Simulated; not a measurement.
# HgO2K2, PBE: a self-consistent calculation at fixed positions

Program: an electronic-structure code (development build), plane waves with its own PAW datasets. The cell is strained, with displaced atoms. It was generated, and needn't be a real material.

## Input

Lengths are in Å, energies in eV and positions fractional. Keys for the starting density, mixing and convergence are left out.

```yaml
crystal:
  lattice:
    - [-0.001966, 3.77366, -0.007797]
    - [3.829748, -0.001966, -0.009536]
    - [1.930887, 1.899744, -6.707218]
  atoms:
    - { symbol: Hg, position: [0.004023, 0.016624, 0.982606] }
    - { symbol: O, position: [0.106368, 0.1429, 0.717505] }
    - { symbol: O, position: [0.892493, 0.910144, 0.280101] }
    - { symbol: K, position: [0.36055, 0.30411, 0.334365] }
    - { symbol: K, position: [0.649957, 0.688043, 0.652748] }
kpoints:
  mp_grid: { grid: [5, 5, 3], shift: [0.0, 0.0, 0.0] }
magnetization:
  spin_polarized: false
scf:
  occupations: { method: cold, width: 0.2401 }
  lower_state_search: "off"
hamiltonian:
  pseudopotentials: { kind: paw }
  xc: pbe
basis:
  ecutwfc: 420
```

## Result

- Free energy: -18023.5210 eV per cell, -3604.7042 eV per atom (its zero depends on the PAW datasets)
- Energy extrapolated to zero smearing: -18023.5210 eV per cell
- Valence electrons: 50
- k-points at the start of the run: 38
- Spin: not polarised

Electrons near each atom are the smooth valence density's integral over a sphere (radii in Å: Hg 1.40, O 0.95, K 1.40). The spheres may overlap, only waves up to 11 Å⁻¹ are summed, and the values aren't ionic charges.

| Atom | Electrons |
|---|---|
| Hg 1 | 19.21 |
| O 2 | 5.77 |
| O 3 | 5.62 |
| K 4 | 7.94 |
| K 5 | 7.93 |

Long-wave Fourier components of the smooth valence density, as the integral over the cell of the density times exp(-iG·r), in electrons:

| h k l | d, Å | Re | Im |
|---|---|---|---|
| 0 0 1 | 6.698 | 7.11 | 1.52 |
| 0 1 1 | 3.687 | 12.5 | -1.22 |
| 0 1 0 | 3.677 | 17.5 | -2.85 |
| 1 0 1 | 3.636 | 14.9 | 1.20 |
| 1 0 0 | 3.628 | 14.9 | -0.09 |
| 0 0 2 | 3.349 | -0.58 | 2.41 |
| 0 1 2 | 2.914 | 13.5 | 3.67 |
| 0 1 -1 | 2.900 | 14.4 | -1.48 |
| 1 0 2 | 2.888 | 12.8 | 2.59 |
| 1 0 -1 | 2.877 | 14.8 | -2.28 |
| 1 -1 0 | 2.689 | 28.0 | 1.80 |
| 1 1 1 | 2.687 | 27.9 | -1.14 |
| 1 1 2 | 2.499 | 1.52 | 1.22 |
| 1 -1 -1 | 2.496 | 7.03 | -0.29 |

This state isn't known to be the ground state.
